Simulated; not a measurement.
# Ga4S4CHf, a composed functional: a self-consistent calculation at fixed positions

Program: an electronic-structure code (development build), plane waves with its own PAW datasets. The cell is a stack of two films. It was generated, and needn't be a real material.

## Input

Lengths are in Å, energies in eV and positions fractional. Keys for the starting density, mixing and convergence are left out.

```yaml
crystal:
  lattice:
    - [3.383761, -0.090999, 0.014893]
    - [-1.770688, 3.057568, -0.050126]
    - [0.086507, -0.286249, 20.05251]
  atoms:
    - { symbol: Ga, position: [0.737307, 0.369047, 0.571393] }
    - { symbol: Ga, position: [0.076985, 0.025479, 0.14349] }
    - { symbol: Ga, position: [0.684892, 0.320265, 0.67863] }
    - { symbol: Ga, position: [0.048652, 0.020373, 0.269657] }
    - { symbol: S, position: [0.687089, 0.335072, 0.079051] }
    - { symbol: S, position: [0.02814, 0.9878, 0.498762] }
    - { symbol: S, position: [0.722891, 0.323852, 0.333935] }
    - { symbol: S, position: [0.032782, 0.021784, 0.755463] }
    - { symbol: C, position: [0.743047, 0.491425, 0.884005] }
    - { symbol: Hf, position: [0.408699, 0.788864, 0.940231] }
kpoints:
  mp_grid: { grid: [6, 6, 1], shift: [0.0, 0.5, 0.5] }
magnetization:
  spin_polarized: false
scf:
  occupations: { method: fermi_dirac }
  lower_state_search: "off"
hamiltonian:
  pseudopotentials: { kind: paw }
  xc: { exchange: rpbe, correlation: lda }
basis:
  ecutwfc: 420
```

## Result

- Free energy: -35057.2489 eV per cell, -3505.7249 eV per atom (its zero depends on the PAW datasets)
- Energy extrapolated to zero smearing: -35057.2070 eV per cell
- Valence electrons: 106
- k-points at the start of the run: 18
- Spin: not polarised

Electrons near each atom are the smooth valence density's integral over a sphere (radii in Å: Ga 1.40, S 1.32, C 1.06, Hf 1.40). The spheres may overlap, only waves up to 11 Å⁻¹ are summed, and the values aren't ionic charges.

| Atom | Electrons |
|---|---|
| Ga 1 | 12.22 |
| Ga 2 | 12.23 |
| Ga 3 | 12.16 |
| Ga 4 | 12.18 |
| S 5 | 5.51 |
| S 6 | 5.32 |
| S 7 | 5.41 |
| S 8 | 5.24 |
| C 9 | 3.60 |
| Hf 10 | 24.01 |

Long-wave Fourier components of the smooth valence density, as its integral over the cell times exp(-iG·r), in electrons:

| h k l | d, Å | Re | Im |
|---|---|---|---|
| 0 0 1 | 20.046 | 12.6 | 4.37 |
| 0 0 2 | 10.023 | 3.94 | -6.95 |
| 0 0 3 | 6.682 | 10.2 | 28.8 |
| 0 0 4 | 5.011 | -2.05 | 14.1 |
| 0 0 5 | 4.009 | -26.8 | 25.9 |
| 0 0 6 | 3.341 | -13.6 | 17.5 |
| 1 -1 0 | 3.016 | -5.75 | -13.4 |
| 0 1 0 | 3.008 | 12.5 | -5.78 |
| 1 -1 1 | 2.991 | -1.98 | -6.94 |
| 0 1 -1 | 2.987 | 11.4 | 41.3 |
| 1 -1 -1 | 2.973 | -2.38 | 39.1 |
| 0 1 1 | 2.962 | 9.67 | 5.22 |
| 1 -1 2 | 2.905 | -38.3 | 4.02 |
| 0 1 -2 | 2.904 | 14.2 | 12.9 |

This state isn't known to be the ground state.
